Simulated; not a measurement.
# Gd2B4Co4, r2SCAN: a self-consistent calculation at fixed positions

Program: an electronic-structure code (development build), plane waves with its own PAW datasets. The cell is strained, with displaced atoms. It was generated, and needn't be a real material.

## Input

Lengths are in Å, energies in eV and positions fractional. Keys for the starting density, mixing and convergence are left out.

```yaml
crystal:
  lattice:
    - [-1.7976, 1.8068, 4.815679]
    - [3.599654, -0.000498, 0.001855]
    - [-0.000996, 7.245287, -0.007147]
  atoms:
    - { symbol: Gd, position: [0.024741, 0.021303, 0.995112] }
    - { symbol: Gd, position: [0.970832, 0.019591, 0.522751] }
    - { symbol: B, position: [0.808621, 0.485835, 0.281905] }
    - { symbol: B, position: [0.746054, 0.311891, 0.828581] }
    - { symbol: B, position: [0.224729, 0.51302, 0.187405] }
    - { symbol: B, position: [0.305842, 0.611008, 0.6665] }
    - { symbol: Co, position: [0.502823, 0.288869, 0.596869] }
    - { symbol: Co, position: [0.563119, 0.314704, 0.115433] }
    - { symbol: Co, position: [0.462404, 0.685538, 0.863499] }
    - { symbol: Co, position: [0.470911, 0.715125, 0.362719] }
kpoints:
  mp_grid: { grid: [4, 5, 3], shift: [0.0, 0.0, 0.5] }
magnetization:
  spin_polarized: false
scf:
  occupations: { method: fermi_dirac, width: 0.0861 }
  lower_state_search: standard
hamiltonian:
  pseudopotentials: { kind: paw }
  xc: r2scan
basis:
  ecutwfc: 500
```

## Result

- Free energy: -39828.6089 eV per cell, -3982.8609 eV per atom (its zero depends on the PAW datasets)
- Energy extrapolated to zero smearing: -39828.4587 eV per cell
- Valence electrons: 116
- k-points at the start of the run: 31
- Spin: not polarised

Electrons near each atom are the smooth valence density's integral over a sphere (radii in Å: Gd 1.40, B 1.15, Co 1.39). The spheres may overlap, only waves up to 11 Å⁻¹ are summed, and the values aren't ionic charges.

| Atom | Electrons |
|---|---|
| Gd 1 | 16.05 |
| Gd 2 | 15.91 |
| B 3 | 2.75 |
| B 4 | 2.73 |
| B 5 | 2.73 |
| B 6 | 3.28 |
| Co 7 | 17.23 |
| Co 8 | 17.17 |
| Co 9 | 17.17 |
| Co 10 | 17.06 |

Long-wave Fourier components of the smooth valence density, as its integral over the cell times exp(-iG·r), in electrons:

| h k l | d, Å | Re | Im |
|---|---|---|---|
| 0 0 1 | 6.786 | -0.51 | 0.82 |
| 1 0 0 | 4.818 | -29.9 | 0.21 |
| 1 0 1 | 4.802 | 6.42 | 1.06 |
| 1 0 -1 | 3.406 | -1.23 | -1.28 |
| 0 0 2 | 3.393 | 20.6 | -2.55 |
| 1 0 2 | 3.389 | 27.0 | -1.73 |
| 0 1 0 | 3.373 | 0.98 | -3.39 |
| 1 -1 0 | 3.371 | 25.3 | 4.46 |
| 0 1 1 | 3.179 | -2.14 | 2.87 |
| 1 -1 1 | 3.179 | -3.44 | 0.89 |
| 0 1 -1 | 2.884 | -2.96 | -2.91 |
| 1 -1 -1 | 2.881 | 1.24 | -6.66 |
| 2 0 1 | 2.572 | -10.5 | -9.34 |
| 1 -1 2 | 2.554 | -22.5 | -9.04 |

This state isn't known to be the ground state.
